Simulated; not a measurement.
# O4Y4Sn4, r2SCAN: a self-consistent calculation at fixed positions

Program: an electronic-structure code (development build), plane waves with its own PAW datasets. The cell is a known structure type with other elements put in, then strained and with its atoms displaced. It was generated, and needn't be a real material.

## Input

Lengths are in Å, energies in eV and positions fractional. Keys for the starting density, mixing and convergence are left out.

```yaml
crystal:
  lattice:
    - [7.576529, -0.117503, 0.063835]
    - [-0.069664, 4.383731, 0.065094]
    - [0.070981, 0.122087, 8.47092]
  atoms:
    - { symbol: O, position: [0.645976, 0.21863, 0.033216] }
    - { symbol: O, position: [0.871502, 0.75466, 0.519103] }
    - { symbol: O, position: [0.157762, 0.280464, 0.450844] }
    - { symbol: O, position: [0.363491, 0.761611, 0.934825] }
    - { symbol: "Y", position: [0.485428, 0.288106, 0.664734] }
    - { symbol: "Y", position: [0.958016, 0.773423, 0.208658] }
    - { symbol: "Y", position: [0.027963, 0.244497, 0.809704] }
    - { symbol: "Y", position: [0.490164, 0.691245, 0.314416] }
    - { symbol: Sn, position: [0.300413, 0.265875, 0.121347] }
    - { symbol: Sn, position: [0.208269, 0.763737, 0.613354] }
    - { symbol: Sn, position: [0.717505, 0.264642, 0.382708] }
    - { symbol: Sn, position: [0.757712, 0.804964, 0.935734] }
kpoints:
  mp_grid: { grid: [3, 4, 2], shift: [0.0, 0.5, 0.5] }
magnetization:
  spin_polarized: false
scf:
  occupations: { method: methfessel_paxton, width: 0.1511 }
  lower_state_search: "off"
hamiltonian:
  pseudopotentials: { kind: paw }
  xc: r2scan
basis:
  ecutwfc: 500
```

## Result

- Free energy: -41860.8900 eV per cell, -3488.4075 eV per atom (its zero depends on the PAW datasets)
- Energy extrapolated to zero smearing: -41860.8892 eV per cell
- Valence electrons: 124
- k-points at the start of the run: 12
- Spin: not polarised

Electrons near each atom are the smooth valence density's integral over a sphere (radii in Å: O 0.95, Y 1.40, Sn 1.40). The spheres may overlap, only waves up to 11 Å⁻¹ are summed, and the values aren't ionic charges.

| Atom | Electrons |
|---|---|
| O 1 | 5.45 |
| O 2 | 5.39 |
| O 3 | 5.40 |
| O 4 | 5.37 |
| Y 5 | 8.73 |
| Y 6 | 8.76 |
| Y 7 | 8.77 |
| Y 8 | 8.95 |
| Sn 9 | 12.10 |
| Sn 10 | 12.21 |
| Sn 11 | 12.37 |
| Sn 12 | 12.28 |

Long-wave Fourier components of the smooth valence density, as its integral over the cell times exp(-iG·r), in electrons:

| h k l | d, Å | Re | Im |
|---|---|---|---|
| 0 0 1 | 8.467 | -1.23 | -5.01 |
| 1 0 0 | 7.573 | -3.17 | -0.28 |
| 1 0 1 | 5.694 | 4.08 | 9.87 |
| 1 0 -1 | 5.596 | -10.6 | -1.27 |
| 0 1 0 | 4.381 | 0.00 | -0.59 |
| 0 0 2 | 4.234 | 8.31 | 1.03 |
| 0 1 1 | 3.939 | 1.64 | 4.67 |
| 1 -1 0 | 3.845 | 7.52 | -4.04 |
| 0 1 -1 | 3.845 | 11.7 | -2.68 |
| 2 0 0 | 3.786 | -14.5 | 1.65 |
| 1 1 0 | 3.741 | 2.01 | 12.8 |
| 1 0 2 | 3.723 | -27.0 | 7.50 |
| 1 0 -2 | 3.668 | 23.6 | 6.20 |
| 1 -1 -1 | 3.524 | 15.2 | 12.3 |

This state isn't known to be the ground state.
